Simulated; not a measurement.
# H2O4In2, a composed functional: a self-consistent calculation at fixed positions

Program: an electronic-structure code (development build), plane waves with its own PAW datasets. The cell matches entry 1527723 of the Crystallography Open Database, at 0.974 times its volume per atom.

## Input

Lengths are in Å, energies in eV and positions fractional. Keys for the starting density, mixing and convergence are left out.

```yaml
crystal:
  lattice:
    - [5.213525, 0.0, 0.0]
    - [0.0, 4.51971, 0.0]
    - [0.0, 0.0, 3.241108]
  atoms:
    - { symbol: H, position: [0.52, 0.213, 0.0] }
    - { symbol: H, position: [0.02, 0.787, 0.5] }
    - { symbol: O, position: [0.636, 0.018, 0.0] }
    - { symbol: O, position: [0.136, 0.982, 0.5] }
    - { symbol: O, position: [0.362, 0.478, 0.0] }
    - { symbol: O, position: [0.862, 0.522, 0.5] }
    - { symbol: In, position: [0.0, 0.26438, 0.0] }
    - { symbol: In, position: [0.5, 0.73562, 0.5] }
kpoints:
  mp_grid: { grid: [2, 3, 4], shift: [0, 0, 0] }
magnetization:
  spin_polarized: false
scf:
  occupations: { method: methfessel_paxton, width: 0.0379 }
hamiltonian:
  pseudopotentials: { kind: paw }
  xc:
    exchange: pbe
    correlation: pbe
    exx: [{ coeff: 0.307, omega: 0.861 }, { coeff: 0.066 }]
basis:
  ecutwfc: 420
```

## Result

The hybrid ran on the mesh above. Its free energy and density were then corrected to a 4×4×6 mesh, by adding the change that a PBE run showed between the two meshes.

- Free energy: -13505.2138 eV per cell, -1688.1517 eV per atom (its zero depends on the PAW datasets)
- Valence electrons: 52
- k-points at the start of the run: 12
- Spin: not polarised

Electrons near each atom are the smooth valence density's integral over a sphere (radii in Å: H 0.66, O 0.95, In 1.40). The spheres may overlap, only waves up to 11 Å⁻¹ are summed, and the values aren't ionic charges.

| Atom | Electrons |
|---|---|
| H 1 | 0.89 |
| H 2 | 0.89 |
| O 3 | 5.87 |
| O 4 | 5.87 |
| O 5 | 5.78 |
| O 6 | 5.78 |
| In 7 | 11.69 |
| In 8 | 11.69 |

Long-wave Fourier components of the smooth valence density, as its integral over the cell times exp(-iG·r), in electrons:

| h k l | d, Å | Re | Im |
|---|---|---|---|
| 0 1 0 | 4.520 | -1.49 | 0.00 |
| 1 1 0 | 3.415 | -0.03 | -13.8 |
| 1 -1 0 | 3.415 | 0.03 | 13.8 |
| 1 0 1 | 2.753 | 1.87 | 0.00 |
| 1 0 -1 | 2.753 | 1.87 | 0.00 |
| 0 1 1 | 2.634 | 0.00 | -16.3 |
| 0 1 -1 | 2.634 | 0.00 | -16.3 |
| 2 0 0 | 2.607 | 11.7 | -0.23 |
| 1 1 1 | 2.351 | -1.34 | 11.2 |
| 1 1 -1 | 2.351 | -1.34 | 11.2 |
| 1 -1 1 | 2.351 | -1.34 | 11.2 |
| 1 -1 -1 | 2.351 | -1.34 | 11.2 |
| 0 2 0 | 2.260 | 1.93 | 0.00 |
| 2 1 0 | 2.258 | -0.68 | -14.0 |

This state isn't known to be the ground state.
